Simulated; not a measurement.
# Pd4Pb2La4, r2SCAN: a self-consistent calculation at fixed positions

Program: an electronic-structure code (development build), plane waves with its own PAW datasets. The cell is disordered. It was generated, and needn't be a real material.

## Input

Lengths are in Å, energies in eV and positions fractional. Keys for the starting density, mixing and convergence are left out.

```yaml
crystal:
  lattice:
    - [7.687125, -0.974718, 0.070654]
    - [0.114494, 5.790344, 2.382392]
    - [0.391789, -0.728961, 5.643304]
  atoms:
    - { symbol: Pd, position: [0.344377, 0.109131, 0.924729] }
    - { symbol: Pd, position: [0.6217, 0.992611, 0.140313] }
    - { symbol: Pd, position: [0.933873, 0.98686, 0.305315] }
    - { symbol: Pd, position: [0.789418, 0.580905, 0.516155] }
    - { symbol: Pb, position: [0.861281, 0.021676, 0.760776] }
    - { symbol: Pb, position: [0.595614, 0.205381, 0.531053] }
    - { symbol: La, position: [0.351735, 0.781809, 0.578452] }
    - { symbol: La, position: [0.589638, 0.54115, 0.031116] }
    - { symbol: La, position: [0.221754, 0.301681, 0.431309] }
    - { symbol: La, position: [0.008133, 0.427199, 0.924367] }
kpoints:
  mp_grid: { grid: [3, 3, 4], shift: [0.5, 0.0, 0.5] }
magnetization:
  spin_polarized: false
scf:
  occupations: { method: fermi_dirac, width: 0.1434 }
  lower_state_search: "off"
hamiltonian:
  pseudopotentials: { kind: paw }
  xc: r2scan
basis:
  ecutwfc: 500
```

## Result

- Free energy: -76844.9267 eV per cell, -7684.4927 eV per atom (its zero depends on the PAW datasets)
- Energy extrapolated to zero smearing: -76844.6644 eV per cell
- Valence electrons: 144
- k-points at the start of the run: 18
- Spin: not polarised

Electrons near each atom are the smooth valence density's integral over a sphere (radii in Å: Pd 1.40, Pb 1.40, La 1.40). The spheres may overlap, only waves up to 11 Å⁻¹ are summed, and the values aren't ionic charges.

| Atom | Electrons |
|---|---|
| Pd 1 | 17.25 |
| Pd 2 | 17.39 |
| Pd 3 | 17.31 |
| Pd 4 | 17.29 |
| Pb 5 | 12.27 |
| Pb 6 | 12.35 |
| La 7 | 8.28 |
| La 8 | 8.26 |
| La 9 | 8.35 |
| La 10 | 8.30 |

Long-wave Fourier components of the smooth valence density, as its integral over the cell times exp(-iG·r), in electrons:

| h k l | d, Å | Re | Im |
|---|---|---|---|
| 1 0 0 | 7.656 | -6.72 | 25.4 |
| 0 1 0 | 6.001 | 29.1 | -14.5 |
| 0 0 1 | 5.467 | -6.75 | -2.18 |
| 1 -1 0 | 5.035 | 7.21 | -3.71 |
| 1 0 1 | 4.732 | -1.43 | -13.0 |
| 0 1 1 | 4.729 | 19.0 | -17.5 |
| 1 1 0 | 4.463 | -15.2 | 6.96 |
| 1 0 -1 | 4.212 | -19.7 | -11.0 |
| 1 1 1 | 4.039 | -4.02 | -3.56 |
| 1 -1 -1 | 4.008 | -15.8 | 17.1 |
| 2 0 0 | 3.828 | -4.52 | 14.0 |
| 0 1 -1 | 3.587 | 9.82 | 3.70 |
| 1 -1 1 | 3.460 | 6.31 | 1.00 |
| 2 -1 0 | 3.425 | 17.0 | 15.9 |

This state isn't known to be the ground state.
